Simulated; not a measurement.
# Se4Sb2Tl2, r2SCAN: a self-consistent calculation at fixed positions

Program: an electronic-structure code (development build), plane waves with its own PAW datasets. The cell matches entry 1530590 of the Crystallography Open Database, at 1.030 times its volume per atom. It carries a charge of -1 e.

## Input

Lengths are in Å, energies in eV and positions fractional. Keys for the starting density, mixing and convergence are left out.

```yaml
crystal:
  lattice:
    - [4.221706, 0.0, 0.0]
    - [0.0, 4.544899, 0.0]
    - [0.0, 0.0, 12.119731]
  atoms:
    - { symbol: Se, position: [0.0, 0.5, 0.272] }
    - { symbol: Se, position: [0.5, 0.5, 0.772] }
    - { symbol: Se, position: [0.0, 0.5, 0.728] }
    - { symbol: Se, position: [0.5, 0.5, 0.228] }
    - { symbol: Sb, position: [0.0, 0.0, 0.0] }
    - { symbol: Sb, position: [0.5, 0.0, 0.5] }
    - { symbol: Tl, position: [0.5, 0.5, 0.0] }
    - { symbol: Tl, position: [0.0, 0.5, 0.5] }
kpoints:
  mp_grid: { grid: [4, 4, 2], shift: [0.5, 0.5, 0.5] }
magnetization:
  spin_polarized: false
scf:
  occupations: { method: methfessel_paxton, width: 0.1225 }
  lower_state_search: "off"
hamiltonian:
  pseudopotentials: { kind: paw }
  xc: r2scan
total_charge: -1
basis:
  ecutwfc: 500
```

## Result

- Free energy: -57813.6284 eV per cell, -7226.7036 eV per atom (its zero depends on the PAW datasets)
- Energy extrapolated to zero smearing: -57813.6312 eV per cell
- Valence electrons: 121
- k-points at the start of the run: 4
- Spin: not polarised

Electrons near each atom are the smooth valence density's integral over a sphere (radii in Å: Se 1.40, Sb 1.40, Tl 1.40). The spheres may overlap, only waves up to 11 Å⁻¹ are summed, and the values aren't ionic charges.

| Atom | Electrons |
|---|---|
| Se 1 | 15.48 |
| Se 2 | 15.48 |
| Se 3 | 15.48 |
| Se 4 | 15.48 |
| Sb 5 | 13.03 |
| Sb 6 | 13.03 |
| Tl 7 | 11.35 |
| Tl 8 | 11.35 |

Long-wave Fourier components of the smooth valence density, as the integral over the cell of the density times exp(-iG·r), in electrons:

| h k l | d, Å | Re | Im |
|---|---|---|---|
| 0 0 2 | 6.060 | -7.66 | 0.00 |
| 0 1 0 | 4.545 | -48.8 | 0.00 |
| 1 0 1 | 3.987 | -2.96 | 0.00 |
| 1 0 -1 | 3.987 | -2.96 | 0.00 |
| 0 1 2 | 3.636 | 50.4 | 0.00 |
| 0 1 -2 | 3.636 | 50.4 | 0.00 |
| 0 0 4 | 3.030 | 68.9 | 0.00 |
| 1 1 1 | 2.997 | 37.5 | 0.00 |
| 1 1 -1 | 2.997 | 37.5 | 0.00 |
| 1 -1 1 | 2.997 | 37.5 | 0.00 |
| 1 -1 -1 | 2.997 | 37.5 | 0.00 |
| 1 0 3 | 2.919 | 21.1 | 0.00 |
| 1 0 -3 | 2.919 | 21.1 | 0.00 |
| 0 1 4 | 2.521 | -28.8 | 0.00 |

This state isn't known to be the ground state.
